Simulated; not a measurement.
# Pt2Nb, HSE06: a self-consistent calculation at fixed positions

Program: an electronic-structure code (development build), plane waves with its own PAW datasets. The cell is a known structure type with other elements put in, at an estimated volume. It was generated, and needn't be a real material.

## Input

Lengths are in Å, energies in eV and positions fractional. Keys for the starting density, mixing and convergence are left out.

```yaml
crystal:
  lattice:
    - [0.0, 2.64064554, 2.64064554]
    - [2.64064554, 0.0, 2.64064554]
    - [2.64064554, 2.64064554, 0.0]
  atoms:
    - { symbol: Pt, position: [0.25, 0.25, 0.25], spin: 0.0 }
    - { symbol: Pt, position: [0.75, 0.75, 0.75], spin: 0.0 }
    - { symbol: Nb, position: [0.0, 0.0, 0.0], spin: 1.0 }
kpoints:
  mp_grid: { grid: [6, 6, 6], shift: [0, 0, 0] }
magnetization:
  spin_polarized: true
scf:
  occupations: { method: fermi_dirac, width: 0.0139 }
hamiltonian:
  pseudopotentials: { kind: paw }
  xc: hse06
basis:
  ecutwfc: 420
```

## Result

- Free energy: -29596.2403 eV per cell, -9865.4134 eV per atom (its zero depends on the PAW datasets)
- Energy extrapolated to zero smearing: -29596.2399 eV per cell
- Valence electrons: 49
- k-points at the start of the run: 16
- Spin: collinear
- Total spin moment of the cell: about 0.1 μB

Electrons near each atom are the smooth valence density's integral over a sphere (radii in Å: Pt 1.40, Nb 1.40). The spheres may overlap, only waves up to 11 Å⁻¹ are summed, and the values aren't ionic charges. The spin moments are the program's own, from other spheres that don't overlap.

| Atom | Electrons | Spin moment, μB |
|---|---|---|
| Pt 1 | 18.45 | 0.02 |
| Pt 2 | 18.45 | 0.02 |
| Nb 3 | 13.79 | 0.03 |

Long-wave Fourier components of the smooth valence density, as the integral over the cell of the density times exp(-iG·r), in electrons:

| h k l | d, Å | Re | Im |
|---|---|---|---|
| 0 0 1 | 3.049 | 6.99 | 0.00 |
| 0 1 0 | 3.049 | 6.99 | 0.00 |
| 1 0 0 | 3.049 | 6.99 | 0.00 |
| 1 1 1 | 3.049 | 6.99 | 0.00 |
| 0 1 1 | 2.641 | -13.2 | 0.00 |
| 1 0 1 | 2.641 | -13.2 | 0.00 |
| 1 1 0 | 2.641 | -13.2 | 0.00 |
| 0 1 -1 | 1.867 | 14.5 | 0.00 |
| 1 0 -1 | 1.867 | 14.5 | 0.00 |
| 1 1 2 | 1.867 | 14.5 | 0.00 |
| 1 -1 0 | 1.867 | 14.5 | 0.00 |
| 1 2 1 | 1.867 | 14.5 | 0.00 |
| 2 1 1 | 1.867 | 14.5 | 0.00 |
| 0 1 2 | 1.592 | 2.07 | 0.00 |

This state isn't known to be the ground state.
